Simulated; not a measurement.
# Tb4Bi4, PBE: a self-consistent calculation at fixed positions

Program: an electronic-structure code (development build), plane waves with its own PAW datasets. The cell is disordered. It was generated, and needn't be a real material.

## Input

Lengths are in Å, energies in eV and positions fractional. Keys for the starting density, mixing and convergence are left out.

```yaml
crystal:
  lattice:
    - [6.473012, 1.654505, 0.021588]
    - [-0.048464, 5.252194, 1.473722]
    - [1.645988, -0.688825, 7.199151]
  atoms:
    - { symbol: Tb, position: [0.963359, 0.509716, 0.05907] }
    - { symbol: Tb, position: [0.765618, 0.833029, 0.440297] }
    - { symbol: Tb, position: [0.232075, 0.533106, 0.599711] }
    - { symbol: Tb, position: [0.920895, 0.088591, 0.774374] }
    - { symbol: Bi, position: [0.453274, 0.275579, 0.005142] }
    - { symbol: Bi, position: [0.474035, 0.693397, 0.195349] }
    - { symbol: Bi, position: [0.186695, 0.113149, 0.365492] }
    - { symbol: Bi, position: [0.425233, 0.867351, 0.808632] }
kpoints:
  mp_grid: { grid: [3, 4, 3], shift: [0.0, 0.5, 0.5] }
magnetization:
  spin_polarized: false
scf:
  occupations: { method: fermi_dirac }
  lower_state_search: "off"
hamiltonian:
  pseudopotentials: { kind: paw }
  xc: pbe
basis:
  ecutwfc: 420
```

## Result

- Free energy: -89341.4113 eV per cell, -11167.6764 eV per atom (its zero depends on the PAW datasets)
- Energy extrapolated to zero smearing: -89339.7333 eV per cell
- Valence electrons: 136
- k-points at the start of the run: 18
- Spin: not polarised

Electrons near each atom are the smooth valence density's integral over a sphere (radii in Å: Tb 1.40, Bi 1.40). The spheres may overlap, only waves up to 11 Å⁻¹ are summed, and the values aren't ionic charges.

| Atom | Electrons |
|---|---|
| Tb 1 | 16.90 |
| Tb 2 | 16.85 |
| Tb 3 | 16.91 |
| Tb 4 | 16.90 |
| Bi 5 | 12.99 |
| Bi 6 | 13.06 |
| Bi 7 | 13.01 |
| Bi 8 | 12.99 |

Long-wave Fourier components of the smooth valence density, as its integral over the cell times exp(-iG·r), in electrons:

| h k l | d, Å | Re | Im |
|---|---|---|---|
| 0 0 1 | 7.211 | 2.40 | 4.06 |
| 1 0 0 | 6.415 | 3.09 | -11.6 |
| 0 1 0 | 5.262 | 1.03 | 9.99 |
| 1 0 1 | 5.233 | -5.06 | 10.5 |
| 1 1 0 | 4.549 | -12.8 | 0.11 |
| 0 1 1 | 4.545 | -5.66 | -3.56 |
| 1 0 -1 | 4.447 | -11.3 | -2.69 |
| 1 1 1 | 4.320 | -11.6 | 8.07 |
| 0 1 -1 | 4.006 | -19.0 | -23.9 |
| 1 -1 0 | 3.713 | 7.56 | 26.0 |
| 0 0 2 | 3.605 | 4.79 | 0.65 |
| 1 1 -1 | 3.502 | 10.5 | -28.1 |
| 1 0 2 | 3.387 | -7.01 | 2.80 |
| 1 -1 1 | 3.303 | -36.4 | -28.5 |

This state isn't known to be the ground state.
